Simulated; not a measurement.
# Ce2O6B2, a composed functional: a self-consistent calculation at fixed positions

Program: an electronic-structure code (development build), plane waves with its own PAW datasets. The cell matches entry 1511027 of the Crystallography Open Database, at 0.983 times its volume per atom.

## Input

Lengths are in Å, energies in eV and positions fractional. Keys for the starting density, mixing and convergence are left out.

```yaml
crystal:
  lattice:
    - [6.266466, 0.0, 0.0]
    - [0.0, 5.030613, 0.0]
    - [-1.237115, 0.0, 3.916954]
  atoms:
    - { symbol: Ce, position: [0.7755, 0.25, 0.6209] }
    - { symbol: Ce, position: [0.2245, 0.75, 0.3791] }
    - { symbol: O, position: [0.376, 0.25, 0.311] }
    - { symbol: O, position: [0.624, 0.75, 0.689] }
    - { symbol: B, position: [0.215, 0.25, 0.999] }
    - { symbol: B, position: [0.785, 0.75, 0.001] }
    - { symbol: O, position: [0.179, 0.018, 0.845] }
    - { symbol: O, position: [0.821, 0.518, 0.155] }
    - { symbol: O, position: [0.821, 0.982, 0.155] }
    - { symbol: O, position: [0.179, 0.482, 0.845] }
kpoints:
  mp_grid: { grid: [3, 4, 5], shift: [0.5, 0.0, 0.5] }
magnetization:
  spin_polarized: false
scf:
  occupations: { method: cold, width: 0.0862 }
  lower_state_search: "off"
hamiltonian:
  pseudopotentials: { kind: paw }
  xc: { exchange: slater, correlation: pbe }
basis:
  ecutwfc: 420
```

## Result

- Free energy: -16251.7328 eV per cell, -1625.1733 eV per atom (its zero depends on the PAW datasets)
- Energy extrapolated to zero smearing: -16251.7211 eV per cell
- Valence electrons: 66
- k-points at the start of the run: 24
- Spin: not polarised

Electrons near each atom are the smooth valence density's integral over a sphere (radii in Å: Ce 1.40, O 0.95, B 1.15). The spheres may overlap, only waves up to 11 Å⁻¹ are summed, and the values aren't ionic charges.

| Atom | Electrons |
|---|---|
| Ce 1 | 9.24 |
| Ce 2 | 9.24 |
| O 3 | 5.78 |
| O 4 | 5.78 |
| B 5 | 6.03 |
| B 6 | 6.03 |
| O 7 | 5.86 |
| O 8 | 5.86 |
| O 9 | 5.86 |
| O 10 | 5.86 |

Long-wave Fourier components of the smooth valence density, as the integral over the cell of the density times exp(-iG·r), in electrons:

| h k l | d, Å | Re | Im |
|---|---|---|---|
| 1 0 0 | 5.976 | 5.60 | 0.00 |
| 0 0 1 | 3.917 | 1.53 | 0.00 |
| 1 0 -1 | 3.850 | 7.05 | 0.00 |
| 1 1 0 | 3.848 | 0.17 | 0.00 |
| 1 -1 0 | 3.848 | -0.17 | 0.00 |
| 0 1 1 | 3.091 | -0.13 | 0.00 |
| 0 1 -1 | 3.091 | 0.13 | 0.00 |
| 1 1 -1 | 3.058 | -15.6 | 0.00 |
| 1 -1 -1 | 3.058 | 15.6 | 0.00 |
| 2 0 0 | 2.988 | -21.9 | 0.00 |
| 1 0 1 | 2.900 | 7.65 | 0.00 |
| 2 0 -1 | 2.820 | -19.7 | 0.00 |
| 2 1 0 | 2.569 | 8.04 | 0.00 |
| 2 -1 0 | 2.569 | -8.04 | 0.00 |

This state isn't known to be the ground state. Spin polarisation was switched off, and a magnetic state may lie much lower.
